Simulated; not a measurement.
# Li16Cl15S, r2SCAN: a self-consistent calculation at fixed positions

Program: an electronic-structure code (development build), plane waves with its own PAW datasets. The cell is a crystal's, with a point defect. It was generated, and needn't be a real material.

## Input

Lengths are in Å, energies in eV and positions fractional. Keys for the starting density, mixing and convergence are left out.

```yaml
crystal:
  lattice:
    - [-5.09144931, 5.09144931, 5.09144931]
    - [5.09144931, -5.09144931, 5.09144931]
    - [5.09144931, 5.09144931, -5.09144931]
  atoms:
    - { symbol: Li, position: [0.991950486, 0.991950486, 0.0] }
    - { symbol: Li, position: [0.991950486, 0.25, 0.741950486] }
    - { symbol: Li, position: [0.0, 0.5, 0.5] }
    - { symbol: Li, position: [0.0, 0.75, 0.25] }
    - { symbol: Li, position: [0.25, 0.991950486, 0.741950486] }
    - { symbol: Li, position: [0.25, 0.25, 0.5] }
    - { symbol: Li, position: [0.25, 0.508049514, 0.258049514] }
    - { symbol: Li, position: [0.25, 0.75, 0.0] }
    - { symbol: Li, position: [0.5, 0.0, 0.5] }
    - { symbol: Li, position: [0.508049514, 0.25, 0.258049514] }
    - { symbol: Li, position: [0.508049514, 0.508049514, 0.0] }
    - { symbol: Li, position: [0.5, 0.75, 0.75] }
    - { symbol: Li, position: [0.75, 0.0, 0.25] }
    - { symbol: Li, position: [0.75, 0.25, 0.0] }
    - { symbol: Li, position: [0.75, 0.5, 0.75] }
    - { symbol: Li, position: [0.75, 0.75, 0.5] }
    - { symbol: Cl, position: [0.5, 0.5, 0.5] }
    - { symbol: Cl, position: [0.5, 0.75, 0.25] }
    - { symbol: Cl, position: [0.5, 0.0, 0.0] }
    - { symbol: Cl, position: [0.5, 0.25, 0.75] }
    - { symbol: Cl, position: [0.75, 0.5, 0.25] }
    - { symbol: Cl, position: [0.75, 0.75, 0.0] }
    - { symbol: Cl, position: [0.75, 0.0, 0.75] }
    - { symbol: Cl, position: [0.75, 0.25, 0.5] }
    - { symbol: Cl, position: [0.0, 0.5, 0.0] }
    - { symbol: Cl, position: [0.0, 0.75, 0.75] }
    - { symbol: Cl, position: [0.0, 0.0, 0.5] }
    - { symbol: Cl, position: [0.0, 0.25, 0.25] }
    - { symbol: Cl, position: [0.25, 0.5, 0.75] }
    - { symbol: Cl, position: [0.25, 0.75, 0.5] }
    - { symbol: Cl, position: [0.25, 0.0, 0.25] }
    - { symbol: S, position: [0.25, 0.25, 0.0], spin: 1.0 }
kpoints:
  mp_grid: { grid: [3, 3, 3], shift: [0.5, 0.5, 0.5] }
magnetization:
  spin_polarized: true
scf:
  occupations: { method: fermi_dirac }
hamiltonian:
  pseudopotentials: { kind: paw }
  xc: r2scan
basis:
  ecutwfc: 500
```

## Result

- Free energy: -20503.4180 eV per cell, -640.7318 eV per atom (its zero depends on the PAW datasets)
- Energy extrapolated to zero smearing: -20503.4044 eV per cell
- Valence electrons: 159
- k-points at the start of the run: 14 (the crystal's symmetry wasn't imposed)
- Spin: collinear
- Total spin moment of the cell: about 1.0 μB

Electrons near each atom are the smooth valence density's integral over a sphere (radii in Å: Li 1.40, Cl 1.28, S 1.32). The spheres may overlap, only waves up to 11 Å⁻¹ are summed, and the values aren't ionic charges. The spin moments are the program's own, from other spheres that don't overlap.

| Atom | Electrons | Spin moment, μB |
|---|---|---|
| Li 1 | 2.69 | 0.01 |
| Li 2 | 2.71 | 0.00 |
| Li 3 | 2.67 | 0.00 |
| Li 4 | 2.68 | 0.00 |
| Li 5 | 2.71 | 0.00 |
| Li 6 | 2.68 | 0.00 |
| Li 7 | 2.71 | 0.00 |
| Li 8 | 2.68 | 0.00 |
| Li 9 | 2.67 | 0.00 |
| Li 10 | 2.71 | 0.00 |
| Li 11 | 2.69 | 0.01 |
| Li 12 | 2.68 | 0.00 |
| Li 13 | 2.68 | 0.00 |
| Li 14 | 2.68 | 0.00 |
| Li 15 | 2.68 | 0.00 |
| Li 16 | 2.67 | 0.00 |
| Cl 17 | 6.30 | 0.00 |
| Cl 18 | 6.29 | 0.01 |
| Cl 19 | 6.30 | 0.00 |
| Cl 20 | 6.29 | 0.01 |
| Cl 21 | 6.29 | 0.01 |
| Cl 22 | 6.30 | 0.00 |
| Cl 23 | 6.29 | 0.01 |
| Cl 24 | 6.30 | 0.00 |
| Cl 25 | 6.30 | 0.00 |
| Cl 26 | 6.29 | 0.01 |
| Cl 27 | 6.30 | 0.00 |
| Cl 28 | 6.29 | 0.01 |
| Cl 29 | 6.29 | 0.01 |
| Cl 30 | 6.30 | 0.00 |
| Cl 31 | 6.29 | 0.01 |
| S 32 | 5.15 | 0.60 |

Long-wave Fourier components of the smooth valence density, as its integral over the cell times exp(-iG·r), in electrons:

| h k l | d, Å | Re | Im |
|---|---|---|---|
| 0 0 1 | 7.200 | -1.51 | 0.00 |
| 0 1 0 | 7.200 | 0.00 | 1.48 |
| 0 1 -1 | 7.200 | 0.00 | 1.48 |
| 1 0 0 | 7.200 | 0.00 | 1.48 |
| 1 0 -1 | 7.200 | 0.00 | 1.48 |
| 1 -1 0 | 7.200 | -1.51 | 0.00 |
| 1 1 -1 | 5.091 | 0.80 | 0.00 |
| 1 -1 1 | 5.091 | -1.08 | 0.00 |
| 1 -1 -1 | 5.091 | -1.08 | 0.00 |
| 0 1 1 | 4.157 | 0.00 | 1.43 |
| 0 1 -2 | 4.157 | 0.00 | 1.43 |
| 0 2 -1 | 4.157 | 1.30 | 0.00 |
| 1 0 1 | 4.157 | 0.00 | 1.43 |
| 1 0 -2 | 4.157 | 0.00 | 1.43 |

This state isn't known to be the ground state.
